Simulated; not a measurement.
# F6Rb2Th, PBE with spin-orbit coupling: a self-consistent calculation at fixed positions

Program: an electronic-structure code (development build), plane waves with its own PAW datasets. The cell is strained, with displaced atoms. It was generated, and needn't be a real material.

## Input

Lengths are in Å, energies in eV and positions fractional. Keys for the starting density, mixing and convergence are left out.

```yaml
crystal:
  lattice:
    - [3.484891, 6.065905, 0.078614]
    - [-3.328137, 5.975403, 0.104364]
    - [-0.014398, 0.059067, 3.847373]
  atoms:
    - { symbol: F, position: [0.226239, 0.794955, 0.56386] }
    - { symbol: F, position: [0.756, 0.081952, 0.434302] }
    - { symbol: F, position: [0.006196, 0.20034, 0.529139] }
    - { symbol: Rb, position: [0.345829, 0.316275, 0.484474] }
    - { symbol: Rb, position: [0.642878, 0.671793, 0.558238] }
    - { symbol: F, position: [0.5998, 0.38074, 0.935378] }
    - { symbol: F, position: [0.387128, 0.986162, 0.952715] }
    - { symbol: F, position: [0.017026, 0.644122, 0.962204] }
    - { symbol: Th, position: [0.015627, 0.976552, 0.035776] }
kpoints:
  mp_grid: { grid: [3, 3, 5], shift: [0.0, 0.5, 0.5] }
magnetization:
  noncollinear: true
  spin_orbit: true
scf:
  occupations: { method: fermi_dirac, width: 0.0278 }
hamiltonian:
  pseudopotentials: { kind: paw_fr }
  xc: pbe
total_charge: 1
basis:
  ecutwfc: 420
```

## Result

- Free energy: -24709.6558 eV per cell, -2745.5173 eV per atom (its zero depends on the PAW datasets)
- Energy extrapolated to zero smearing: -24709.6280 eV per cell
- Valence electrons: 71
- k-points at the start of the run: 23
- Spin: spinor wavefunctions, with every site's spin moment under 0.01 μB

Electrons near each atom are the smooth valence density's integral over a sphere (radii in Å: F 0.96, Rb 1.40, Th 1.40). The spheres may overlap, only waves up to 11 Å⁻¹ are summed, and the values aren't ionic charges.

| Atom | Electrons |
|---|---|
| F 1 | 6.73 |
| F 2 | 6.70 |
| F 3 | 6.67 |
| Rb 4 | 7.48 |
| Rb 5 | 7.48 |
| F 6 | 6.53 |
| F 7 | 6.58 |
| F 8 | 6.65 |
| Th 9 | 8.41 |

Long-wave Fourier components of the smooth valence density, as its integral over the cell times exp(-iG·r), in electrons:

| h k l | d, Å | Re | Im |
|---|---|---|---|
| 1 1 0 | 6.017 | 12.1 | 0.03 |
| 1 0 0 | 5.996 | 3.97 | -2.50 |
| 0 1 0 | 5.861 | 9.29 | -0.95 |
| 0 0 1 | 3.846 | -4.95 | 6.84 |
| 2 1 0 | 3.497 | 4.10 | 6.56 |
| 1 2 0 | 3.417 | 7.62 | -7.58 |
| 1 -1 0 | 3.406 | 0.61 | -6.33 |
| 1 1 1 | 3.287 | 2.49 | 3.67 |
| 1 0 1 | 3.249 | 2.89 | -3.10 |
| 0 1 1 | 3.248 | -5.11 | 1.77 |
| 1 0 -1 | 3.225 | -2.68 | 1.30 |
| 1 1 -1 | 3.196 | -7.67 | 3.11 |
| 0 1 -1 | 3.184 | 2.10 | 8.55 |
| 2 2 0 | 3.009 | 0.04 | 2.14 |

A later search on this cell and these settings reached a state 13 meV per atom lower, so the state above isn't the ground state.
